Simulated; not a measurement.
# Ca2Cr2O8, PBE: a self-consistent calculation at fixed positions

Program: an electronic-structure code (development build), plane waves with its own PAW datasets. The cell is disordered. It was generated, and needn't be a real material.

## Input

Lengths are in Å, energies in eV and positions fractional. Keys for the starting density, mixing and convergence are left out.

```yaml
crystal:
  lattice:
    - [5.550538, -0.750809, 0.418428]
    - [0.882009, 6.519473, 0.047113]
    - [-0.879748, 0.172554, 4.907927]
  atoms:
    - { symbol: Ca, position: [0.405438, 0.041439, 0.760595] }
    - { symbol: Ca, position: [0.045801, 0.581024, 0.481304] }
    - { symbol: Cr, position: [0.521928, 0.334456, 0.266636] }
    - { symbol: Cr, position: [0.05163, 0.036233, 0.216423] }
    - { symbol: O, position: [0.439604, 0.682705, 0.10673] }
    - { symbol: O, position: [0.79215, 0.262783, 0.926546] }
    - { symbol: O, position: [0.463364, 0.48793, 0.784383] }
    - { symbol: O, position: [0.805996, 0.554939, 0.921785] }
    - { symbol: O, position: [0.864482, 0.209473, 0.565841] }
    - { symbol: O, position: [0.667357, 0.948823, 0.361861] }
    - { symbol: O, position: [0.105041, 0.720307, 0.984526] }
    - { symbol: O, position: [0.103068, 0.376834, 0.02919] }
kpoints:
  mp_grid: { grid: [3, 3, 4], shift: [0.0, 0.0, 0.5] }
magnetization:
  spin_polarized: false
scf:
  occupations: { method: fermi_dirac }
  lower_state_search: "off"
hamiltonian:
  pseudopotentials: { kind: paw }
  xc: pbe
basis:
  ecutwfc: 420
```

## Result

- Free energy: -14904.6932 eV per cell, -1242.0578 eV per atom (its zero depends on the PAW datasets)
- Energy extrapolated to zero smearing: -14904.3919 eV per cell
- Valence electrons: 96
- k-points at the start of the run: 18
- Spin: not polarised

Electrons near each atom are the smooth valence density's integral over a sphere (radii in Å: Ca 1.40, Cr 1.40, O 0.95). The spheres may overlap, only waves up to 11 Å⁻¹ are summed, and the values aren't ionic charges.

| Atom | Electrons |
|---|---|
| Ca 1 | 8.28 |
| Ca 2 | 8.27 |
| Cr 3 | 12.60 |
| Cr 4 | 12.68 |
| O 5 | 5.25 |
| O 6 | 5.31 |
| O 7 | 5.29 |
| O 8 | 5.24 |
| O 9 | 5.35 |
| O 10 | 5.31 |
| O 11 | 5.34 |
| O 12 | 5.33 |

Long-wave Fourier components of the smooth valence density, as its integral over the cell times exp(-iG·r), in electrons:

| h k l | d, Å | Re | Im |
|---|---|---|---|
| 0 1 0 | 6.578 | -5.32 | -12.8 |
| 1 0 0 | 5.585 | 2.95 | 0.51 |
| 0 0 1 | 4.960 | 11.2 | -12.0 |
| 1 1 0 | 4.263 | 12.7 | 3.11 |
| 1 -1 0 | 4.253 | -4.39 | -5.17 |
| 0 1 1 | 3.995 | -9.67 | -3.78 |
| 0 1 -1 | 3.927 | -4.07 | 8.92 |
| 1 0 -1 | 3.920 | 2.09 | -1.64 |
| 1 0 1 | 3.529 | -0.22 | -7.66 |
| 1 -1 -1 | 3.386 | 1.70 | 12.0 |
| 1 1 -1 | 3.349 | -0.94 | 1.67 |
| 0 2 0 | 3.289 | 8.26 | -5.38 |
| 1 1 1 | 3.128 | 12.0 | -19.8 |
| 1 -1 1 | 3.091 | 4.31 | -16.9 |

This state isn't known to be the ground state.
